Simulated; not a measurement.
# PLiS4In, PBE: a self-consistent calculation at fixed positions

Program: an electronic-structure code (development build), plane waves with its own PAW datasets. The cell is a known structure type with other elements put in, at an estimated volume. It was generated, and needn't be a real material.

## Input

Lengths are in Å, energies in eV and positions fractional. Keys for the starting density, mixing and convergence are left out.

```yaml
crystal:
  lattice:
    - [0.0, 5.901859, 0.0]
    - [5.901859, 0.0, 0.0]
    - [2.950929, 2.950929, -4.584278]
  atoms:
    - { symbol: P, position: [0.75, 0.25, 0.5] }
    - { symbol: Li, position: [0.5, 0.5, 0.0] }
    - { symbol: S, position: [0.412, 0.9223, 0.7304] }
    - { symbol: S, position: [0.0777, 0.1424, 0.2696] }
    - { symbol: S, position: [0.8576, 0.3473, 0.7304] }
    - { symbol: S, position: [0.6527, 0.588, 0.2696] }
    - { symbol: In, position: [0.0, 0.0, 0.0] }
kpoints:
  mp_grid: { grid: [4, 4, 4], shift: [0.0, 0.0, 0.5] }
magnetization:
  spin_polarized: false
scf:
  occupations: { method: gaussian, width: 0.1565 }
  lower_state_search: "off"
hamiltonian:
  pseudopotentials: { kind: paw }
  xc: pbe
basis:
  ecutwfc: 420
```

## Result

- Free energy: -10169.0888 eV per cell, -1452.7270 eV per atom (its zero depends on the PAW datasets)
- Energy extrapolated to zero smearing: -10169.0616 eV per cell
- Valence electrons: 45
- k-points at the start of the run: 12
- Spin: not polarised

Electrons near each atom are the smooth valence density's integral over a sphere (radii in Å: P 1.39, Li 1.40, S 1.32, In 1.40). The spheres may overlap, only waves up to 11 Å⁻¹ are summed, and the values aren't ionic charges.

| Atom | Electrons |
|---|---|
| P 1 | 5.29 |
| Li 2 | 2.74 |
| S 3 | 5.48 |
| S 4 | 5.48 |
| S 5 | 5.48 |
| S 6 | 5.48 |
| In 7 | 11.67 |

Long-wave Fourier components of the smooth valence density, as its integral over the cell times exp(-iG·r), in electrons:

| h k l | d, Å | Re | Im |
|---|---|---|---|
| 0 1 1 | 4.963 | 8.25 | 5.91 |
| 1 0 1 | 4.963 | 8.25 | -5.91 |
| 0 1 0 | 4.963 | 8.25 | -5.91 |
| 1 0 0 | 4.963 | 8.25 | 5.91 |
| 0 0 1 | 4.584 | 6.96 | 0.00 |
| 1 1 1 | 4.173 | 8.11 | 0.00 |
| 1 -1 0 | 4.173 | 8.11 | 0.00 |
| 1 1 0 | 3.086 | 11.3 | -10.5 |
| 1 1 2 | 3.086 | 11.3 | 10.5 |
| 1 -1 1 | 3.086 | 11.3 | -10.5 |
| 1 -1 -1 | 3.086 | 11.3 | 10.5 |
| 0 2 1 | 2.951 | 1.48 | 0.00 |
| 2 0 1 | 2.951 | 1.48 | 0.00 |
| 0 1 2 | 2.714 | 4.86 | -0.16 |

This state isn't known to be the ground state.
